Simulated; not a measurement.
# Ag2AsKO4, PBE: a self-consistent calculation at fixed positions

Program: an electronic-structure code (development build), plane waves with its own PAW datasets. The cell is strained, with displaced atoms. It was generated, and needn't be a real material.

## Input

Lengths are in Å, energies in eV and positions fractional. Keys for the starting density, mixing and convergence are left out.

```yaml
crystal:
  lattice:
    - [-2.885709, 2.743413, 3.373756]
    - [2.850499, -2.769881, 3.366468]
    - [2.965815, 2.849987, -3.39582]
  atoms:
    - { symbol: Ag, position: [0.237629, 0.747386, 0.496206] }
    - { symbol: Ag, position: [0.697279, 0.197206, 0.467863] }
    - { symbol: As, position: [0.024337, 0.962692, 0.991094] }
    - { symbol: K, position: [0.506422, 0.498101, 0.028327] }
    - { symbol: O, position: [0.048471, 0.694986, 0.002856] }
    - { symbol: O, position: [0.280735, 0.299778, 0.34754] }
    - { symbol: O, position: [0.734786, 0.07463, 0.047426] }
    - { symbol: O, position: [0.002769, 0.986874, 0.691648] }
kpoints:
  mp_grid: { grid: [4, 4, 5], shift: [0.5, 0.5, 0.0] }
magnetization:
  spin_polarized: false
scf:
  occupations: { method: fermi_dirac, width: 0.0704 }
  lower_state_search: "off"
hamiltonian:
  pseudopotentials: { kind: paw }
  xc: pbe
basis:
  ecutwfc: 420
```

## Result

- Free energy: -23839.3892 eV per cell, -2979.9237 eV per atom (its zero depends on the PAW datasets)
- Energy extrapolated to zero smearing: -23839.3892 eV per cell
- Valence electrons: 86
- k-points at the start of the run: 40
- Spin: not polarised

Electrons near each atom are the smooth valence density's integral over a sphere (radii in Å: Ag 1.40, As 1.40, K 1.40, O 0.95). The spheres may overlap, only waves up to 11 Å⁻¹ are summed, and the values aren't ionic charges.

| Atom | Electrons |
|---|---|
| Ag 1 | 18.07 |
| Ag 2 | 18.09 |
| As 3 | 18.08 |
| K 4 | 7.92 |
| O 5 | 6.17 |
| O 6 | 5.79 |
| O 7 | 5.68 |
| O 8 | 5.89 |

Long-wave Fourier components of the smooth valence density, as its integral over the cell times exp(-iG·r), in electrons:

| h k l | d, Å | Re | Im |
|---|---|---|---|
| 1 0 -1 | 4.425 | 12.2 | -2.53 |
| 0 1 0 | 4.381 | 16.3 | 1.42 |
| 0 1 -1 | 4.320 | 9.99 | 1.24 |
| 1 0 0 | 4.287 | 10.0 | -3.89 |
| 0 0 1 | 4.088 | -6.71 | -4.89 |
| 1 -1 0 | 3.975 | -8.65 | -5.13 |
| 1 1 -1 | 3.370 | -10.6 | -5.71 |
| 1 -1 -1 | 2.907 | 27.2 | -6.80 |
| 1 -1 1 | 2.796 | 30.3 | 0.42 |
| 1 1 -2 | 2.617 | 34.1 | 17.8 |
| 1 1 0 | 2.584 | 35.0 | 18.6 |
| 2 0 -1 | 2.572 | 32.8 | -7.99 |
| 0 2 -1 | 2.569 | 32.8 | -3.44 |
| 1 0 -2 | 2.444 | 0.69 | 3.01 |

This state isn't known to be the ground state.
